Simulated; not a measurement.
# Nb5Pd4P3, r2SCAN: a self-consistent calculation at fixed positions

Program: an electronic-structure code (development build), plane waves with its own PAW datasets. The cell is a crystal's, with a point defect. It was generated, and needn't be a real material.

## Input

Lengths are in Å, energies in eV and positions fractional. Keys for the starting density, mixing and convergence are left out.

```yaml
crystal:
  lattice:
    - [-0.154063, 0.053101, 3.558009]
    - [5.031263, -4.773887, 1.485507]
    - [5.414802, 5.003363, -1.922041]
  atoms:
    - { symbol: Nb, position: [0.006415, 0.979434, 0.987255] }
    - { symbol: Nb, position: [0.371187, 0.911186, 0.722771] }
    - { symbol: Nb, position: [0.258089, 0.296459, 0.886613] }
    - { symbol: Nb, position: [0.671834, 0.040282, 0.350442] }
    - { symbol: Nb, position: [0.775476, 0.684535, 0.089831] }
    - { symbol: Pd, position: [0.185686, 0.269772, 0.540436] }
    - { symbol: Pd, position: [0.391978, 0.510874, 0.302729] }
    - { symbol: Pd, position: [0.849405, 0.709567, 0.471918] }
    - { symbol: Pd, position: [0.595749, 0.542961, 0.700832] }
    - { symbol: P, position: [0.221524, 0.832716, 0.30688] }
    - { symbol: P, position: [0.116625, 0.703177, 0.861787] }
    - { symbol: P, position: [0.7839, 0.204496, 0.662455] }
kpoints:
  mp_grid: { grid: [5, 3, 3], shift: [0.0, 0.0, 0.0] }
magnetization:
  spin_polarized: false
scf:
  occupations: { method: fermi_dirac, width: 0.0303 }
  lower_state_search: "off"
hamiltonian:
  pseudopotentials: { kind: paw }
  xc: r2scan
basis:
  ecutwfc: 500
```

## Result

- Free energy: -53037.5750 eV per cell, -4419.7979 eV per atom (its zero depends on the PAW datasets)
- Energy extrapolated to zero smearing: -53037.5633 eV per cell
- Valence electrons: 152
- k-points at the start of the run: 23
- Spin: not polarised

Electrons near each atom are the smooth valence density's integral over a sphere (radii in Å: Nb 1.40, Pd 1.40, P 1.39). The spheres may overlap, only waves up to 11 Å⁻¹ are summed, and the values aren't ionic charges.

| Atom | Electrons |
|---|---|
| Nb 1 | 11.94 |
| Nb 2 | 11.79 |
| Nb 3 | 11.54 |
| Nb 4 | 11.65 |
| Nb 5 | 11.81 |
| Pd 6 | 18.26 |
| Pd 7 | 17.70 |
| Pd 8 | 18.03 |
| Pd 9 | 17.82 |
| P 10 | 5.96 |
| P 11 | 5.77 |
| P 12 | 6.47 |

Long-wave Fourier components of the smooth valence density, as its integral over the cell times exp(-iG·r), in electrons:

| h k l | d, Å | Re | Im |
|---|---|---|---|
| 0 0 1 | 7.317 | -22.6 | 8.54 |
| 0 1 0 | 6.980 | -12.3 | 12.9 |
| 0 1 1 | 5.204 | 21.2 | 4.56 |
| 0 1 -1 | 4.910 | 0.11 | 2.99 |
| 0 0 2 | 3.659 | 1.78 | 7.67 |
| 0 2 0 | 3.490 | 1.02 | -8.09 |
| 1 0 -1 | 3.449 | -1.17 | -0.61 |
| 1 0 0 | 3.372 | -5.57 | -2.91 |
| 0 1 2 | 3.321 | 14.4 | 1.35 |
| 1 1 -1 | 3.301 | -12.4 | 1.36 |
| 1 1 0 | 3.273 | -10.3 | 1.21 |
| 0 2 1 | 3.224 | 0.10 | -1.18 |
| 0 1 -2 | 3.165 | 9.64 | -8.70 |
| 0 2 -1 | 3.081 | 17.2 | 12.8 |

This state isn't known to be the ground state.
